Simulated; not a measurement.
# O4Na2Co2, a composed functional: a self-consistent calculation at fixed positions

Program: an electronic-structure code (development build), plane waves with its own PAW datasets. The cell is a known structure type with other elements put in, at an estimated volume. It was generated, and needn't be a real material.

## Input

Lengths are in Å, energies in eV and positions fractional. Keys for the starting density, mixing and convergence are left out.

```yaml
crystal:
  lattice:
    - [3.496634, 0.0, 0.0]
    - [0.0, 3.496634, 0.0]
    - [0.0, 0.0, 7.255677]
  atoms:
    - { symbol: O, position: [0.75, 0.25, 0.0] }
    - { symbol: O, position: [0.25, 0.75, 0.0] }
    - { symbol: Na, position: [0.25, 0.25, 0.6598] }
    - { symbol: Na, position: [0.75, 0.75, 0.3402] }
    - { symbol: Co, position: [0.25, 0.25, 0.0768] }
    - { symbol: Co, position: [0.75, 0.75, 0.9232] }
    - { symbol: O, position: [0.25, 0.25, 0.3188] }
    - { symbol: O, position: [0.75, 0.75, 0.6812] }
kpoints:
  mp_grid: { grid: [3, 3, 2], shift: [0, 0, 0] }
magnetization:
  spin_polarized: false
scf:
  occupations: { method: fermi_dirac, width: 0.0813 }
hamiltonian:
  pseudopotentials: { kind: paw }
  xc: { exchange: pbe, correlation: pbe, exx: { coeff: 0.058 } }
basis:
  ecutwfc: 420
```

## Result

The hybrid ran on the mesh above. Its free energy and density were then corrected to a 5×5×3 mesh, by adding the change that a PBE run showed between the two meshes.

- Free energy: -15490.5009 eV per cell, -1936.3126 eV per atom (its zero depends on the PAW datasets)
- Valence electrons: 76
- k-points at the start of the run: 6
- Spin: not polarised

Electrons near each atom are the smooth valence density's integral over a sphere (radii in Å: O 0.95, Na 1.40, Co 1.39). The spheres may overlap, only waves up to 11 Å⁻¹ are summed, and the values aren't ionic charges.

| Atom | Electrons |
|---|---|
| O 1 | 5.87 |
| O 2 | 5.87 |
| Na 3 | 8.36 |
| Na 4 | 8.36 |
| Co 5 | 18.57 |
| Co 6 | 18.57 |
| O 7 | 5.63 |
| O 8 | 5.63 |

Long-wave Fourier components of the smooth valence density, as its integral over the cell times exp(-iG·r), in electrons:

| h k l | d, Å | Re | Im |
|---|---|---|---|
| 0 0 1 | 7.256 | 25.7 | 0.00 |
| 0 0 2 | 3.628 | 12.6 | 0.00 |
| 0 1 1 | 3.150 | -8.92 | 0.00 |
| 0 1 -1 | 3.150 | 8.92 | 0.00 |
| 1 0 1 | 3.150 | -8.92 | 0.00 |
| 1 0 -1 | 3.150 | 8.92 | 0.00 |
| 0 1 2 | 2.518 | -23.9 | 0.00 |
| 0 1 -2 | 2.518 | 23.9 | 0.00 |
| 1 0 2 | 2.518 | -23.9 | 0.00 |
| 1 0 -2 | 2.518 | 23.9 | 0.00 |
| 1 1 0 | 2.473 | -34.5 | 0.00 |
| 1 -1 0 | 2.473 | 34.5 | 0.00 |
| 0 0 3 | 2.419 | 29.7 | 0.00 |
| 1 1 1 | 2.340 | -2.49 | 0.00 |

This state isn't known to be the ground state.
